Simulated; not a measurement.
# Pr2Cs2Cd2Se5, PBE +U: a self-consistent calculation at fixed positions

Program: an electronic-structure code (development build), plane waves with its own PAW datasets. The cell is a crystal's, with a point defect. It was generated, and needn't be a real material.

## Input

Lengths are in Å, energies in eV and positions fractional. Keys for the starting density, mixing and convergence are left out.

```yaml
crystal:
  lattice:
    - [4.219462, 0.021219, -0.076252]
    - [2.071375, -7.696421, -0.001461]
    - [0.198666, 0.052845, -11.323541]
  atoms:
    - { symbol: Pr, position: [0.044555, 0.977178, 0.999932], spin: 2.0 }
    - { symbol: Pr, position: [0.992614, 0.00746, 0.503809], spin: -2.0 }
    - { symbol: Cs, position: [0.749759, 0.500439, 0.735774], spin: 0.0 }
    - { symbol: Cs, position: [0.246468, 0.469107, 0.254544], spin: 0.0 }
    - { symbol: Cd, position: [0.478278, 0.066184, 0.743485], spin: 0.0 }
    - { symbol: Cd, position: [0.566045, 0.904149, 0.272259], spin: 0.0 }
    - { symbol: Se, position: [0.058502, 0.887136, 0.754916], spin: 0.0 }
    - { symbol: Se, position: [0.944729, 0.110249, 0.256641], spin: 0.0 }
    - { symbol: Se, position: [0.397582, 0.243308, 0.93458], spin: 0.0 }
    - { symbol: Se, position: [0.632047, 0.737416, 0.456255], spin: 0.0 }
    - { symbol: Se, position: [0.605268, 0.763636, 0.049695], spin: 0.0 }
kpoints:
  mp_grid: { grid: [5, 3, 2], shift: [0.5, 0.0, 0.0] }
magnetization:
  spin_polarized: true
scf:
  occupations: { method: cold, width: 0.0301 }
hamiltonian:
  pseudopotentials: { kind: paw }
  xc: pbe
  hubbard:
    projectors: all-electron-ortho-atomic
    sites: [{ species: Pr, l: f, u_eff: 3.75 }]
basis:
  ecutwfc: 420
```

## Result

- Free energy: -69075.9718 eV per cell, -6279.6338 eV per atom (its zero depends on the PAW datasets)
- Energy extrapolated to zero smearing: -69075.9718 eV per cell
- Valence electrons: 164
- k-points at the start of the run: 16
- Spin: collinear
- Total spin moment of the cell: about 0.0 μB

Electrons near each atom are the smooth valence density's integral over a sphere (radii in Å: Pr 1.40, Cs 1.40, Cd 1.40, Se 1.40). The spheres may overlap, only waves up to 11 Å⁻¹ are summed, and the values aren't ionic charges. The spin moments are the program's own, from other spheres that don't overlap.

| Atom | Electrons | Spin moment, μB |
|---|---|---|
| Pr 1 | 10.46 | 1.96 |
| Pr 2 | 10.34 | -2.07 |
| Cs 3 | 6.69 | 0.00 |
| Cs 4 | 6.70 | 0.00 |
| Cd 5 | 18.95 | 0.01 |
| Cd 6 | 18.89 | 0.00 |
| Se 7 | 15.22 | 0.01 |
| Se 8 | 15.15 | 0.01 |
| Se 9 | 15.07 | -0.01 |
| Se 10 | 15.11 | 0.02 |
| Se 11 | 15.16 | -0.01 |

Long-wave Fourier components of the smooth valence density, as its integral over the cell times exp(-iG·r), in electrons:

| h k l | d, Å | Re | Im |
|---|---|---|---|
| 0 0 1 | 11.318 | 9.57 | -2.22 |
| 0 1 0 | 7.707 | 63.5 | 17.8 |
| 0 1 -1 | 6.397 | -11.0 | -14.1 |
| 0 1 1 | 6.343 | 12.3 | -10.0 |
| 0 0 2 | 5.659 | -22.2 | 13.7 |
| 0 1 -2 | 4.581 | -28.3 | 9.20 |
| 0 1 2 | 4.541 | -12.9 | 15.8 |
| 1 0 0 | 4.078 | -19.9 | 11.7 |
| 1 1 0 | 4.058 | -17.8 | -8.56 |
| 1 0 1 | 3.882 | 7.88 | -12.3 |
| 1 1 1 | 3.859 | -20.6 | 11.7 |
| 0 2 0 | 3.853 | 5.99 | 5.17 |
| 1 0 -1 | 3.792 | -24.2 | -12.0 |
| 1 1 -1 | 3.782 | 11.6 | 5.62 |

This state isn't known to be the ground state. An open f shell has many self-consistent states, and a run often ends in a higher one.
